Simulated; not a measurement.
# TeBr2Cl6, a composed functional: a self-consistent calculation at fixed positions

Program: an electronic-structure code (development build), plane waves with its own PAW datasets. The cell is a known structure type with other elements put in, at an estimated volume. It was generated, and needn't be a real material.

## Input

Lengths are in Å, energies in eV and positions fractional. Keys for the starting density, mixing and convergence are left out.

```yaml
crystal:
  lattice:
    - [0.0, 6.988362, 0.0]
    - [6.988362, 0.0, 0.0]
    - [3.494181, 3.494181, -4.941561]
  atoms:
    - { symbol: Te, position: [0.0, 0.0, 0.0] }
    - { symbol: Br, position: [0.25, 0.75, 0.5] }
    - { symbol: Br, position: [0.75, 0.25, 0.5] }
    - { symbol: Cl, position: [0.25, 0.25, 0.5] }
    - { symbol: Cl, position: [0.75, 0.75, 0.5] }
    - { symbol: Cl, position: [0.251, 0.251, 0.0] }
    - { symbol: Cl, position: [0.251, 0.749, 0.0] }
    - { symbol: Cl, position: [0.749, 0.749, 0.0] }
    - { symbol: Cl, position: [0.749, 0.251, 0.0] }
kpoints:
  mp_grid: { grid: [3, 3, 4], shift: [0.0, 0.0, 0.5] }
magnetization:
  spin_polarized: false
scf:
  occupations: { method: fermi_dirac }
  lower_state_search: "off"
hamiltonian:
  pseudopotentials: { kind: paw }
  xc: { exchange: { slater: 0.43, b88: 0.57 }, correlation: lda }
basis:
  ecutwfc: 420
```

## Result

- Free energy: -18968.4002 eV per cell, -2107.6000 eV per atom (its zero depends on the PAW datasets)
- Energy extrapolated to zero smearing: -18968.1357 eV per cell
- Valence electrons: 72
- k-points at the start of the run: 12
- Spin: not polarised

Electrons near each atom are the smooth valence density's integral over a sphere (radii in Å: Te 1.40, Br 1.40, Cl 1.28). The spheres may overlap, only waves up to 11 Å⁻¹ are summed, and the values aren't ionic charges.

| Atom | Electrons |
|---|---|
| Te 1 | 13.95 |
| Br 2 | 5.72 |
| Br 3 | 5.72 |
| Cl 4 | 6.11 |
| Cl 5 | 6.11 |
| Cl 6 | 6.10 |
| Cl 7 | 6.10 |
| Cl 8 | 6.10 |
| Cl 9 | 6.10 |

Long-wave Fourier components of the smooth valence density, as its integral over the cell times exp(-iG·r), in electrons:

| h k l | d, Å | Re | Im |
|---|---|---|---|
| 0 1 0 | 5.706 | 13.0 | 0.00 |
| 0 1 1 | 5.706 | 13.0 | 0.00 |
| 1 0 0 | 5.706 | 13.0 | 0.00 |
| 1 0 1 | 5.706 | 13.0 | 0.00 |
| 0 0 1 | 4.942 | 13.1 | 0.00 |
| 1 1 1 | 4.941 | 13.1 | 0.00 |
| 1 -1 0 | 4.941 | 13.1 | 0.00 |
| 1 1 0 | 3.494 | 8.89 | 0.00 |
| 1 1 2 | 3.494 | 8.89 | 0.00 |
| 1 -1 1 | 3.494 | 8.89 | 0.00 |
| 1 -1 -1 | 3.494 | 8.89 | 0.00 |
| 0 2 1 | 3.494 | 8.88 | 0.00 |
| 2 0 1 | 3.494 | 8.88 | 0.00 |
| 0 1 2 | 2.980 | 9.07 | 0.00 |

This state isn't known to be the ground state.
